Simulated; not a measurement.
# Ni2Ti2Ba2, r2SCAN: a self-consistent calculation at fixed positions

Program: an electronic-structure code (development build), plane waves with its own PAW datasets. The cell is a known structure type with other elements put in, at an estimated volume. It was generated, and needn't be a real material.

## Input

Lengths are in Å, energies in eV and positions fractional. Keys for the starting density, mixing and convergence are left out.

```yaml
crystal:
  lattice:
    - [4.341637, 0.0, 0.0]
    - [-2.170818, 3.759971, 0.0]
    - [0.0, 0.0, 8.670412]
  atoms:
    - { symbol: Ni, position: [0.3333, 0.6667, 0.75] }
    - { symbol: Ni, position: [0.6666, 0.3333, 0.25] }
    - { symbol: Ti, position: [0.3333, 0.6667, 0.25] }
    - { symbol: Ti, position: [0.6666, 0.3333, 0.75] }
    - { symbol: Ba, position: [0.0, 0.0, 0.0] }
    - { symbol: Ba, position: [0.0, 0.0, 0.5] }
kpoints:
  mp_grid: { grid: [5, 5, 2], shift: [0.0, 0.0, 0.0] }
magnetization:
  spin_polarized: false
scf:
  occupations: { method: fermi_dirac }
  lower_state_search: "off"
hamiltonian:
  pseudopotentials: { kind: paw }
  xc: r2scan
basis:
  ecutwfc: 500
```

## Result

- Free energy: -28624.8783 eV per cell, -4770.8130 eV per atom (its zero depends on the PAW datasets)
- Energy extrapolated to zero smearing: -28624.7288 eV per cell
- Valence electrons: 80
- k-points at the start of the run: 18
- Spin: not polarised

Electrons near each atom are the smooth valence density's integral over a sphere (radii in Å: Ni 1.38, Ti 1.40, Ba 1.40). The spheres may overlap, only waves up to 11 Å⁻¹ are summed, and the values aren't ionic charges.

| Atom | Electrons |
|---|---|
| Ni 1 | 17.68 |
| Ni 2 | 17.68 |
| Ti 3 | 10.81 |
| Ti 4 | 10.81 |
| Ba 5 | 7.46 |
| Ba 6 | 7.46 |

Long-wave Fourier components of the smooth valence density, as its integral over the cell times exp(-iG·r), in electrons:

| h k l | d, Å | Re | Im |
|---|---|---|---|
| 0 0 2 | 4.335 | -38.2 | 0.00 |
| 0 1 0 | 3.760 | -13.7 | 0.00 |
| 1 -1 0 | 3.760 | -13.7 | -0.01 |
| 1 0 0 | 3.760 | -13.7 | -0.01 |
| 0 1 1 | 3.450 | -11.4 | 0.00 |
| 0 1 -1 | 3.450 | 11.4 | 0.00 |
| 1 0 1 | 3.450 | 11.4 | 0.00 |
| 1 0 -1 | 3.450 | -11.4 | 0.00 |
| 1 -1 1 | 3.450 | -11.4 | 0.00 |
| 1 -1 -1 | 3.450 | 11.4 | 0.00 |
| 0 1 2 | 2.841 | 26.3 | 0.00 |
| 0 1 -2 | 2.841 | 26.3 | 0.00 |
| 1 0 2 | 2.841 | 26.3 | 0.01 |
| 1 0 -2 | 2.841 | 26.3 | 0.01 |

This state isn't known to be the ground state.
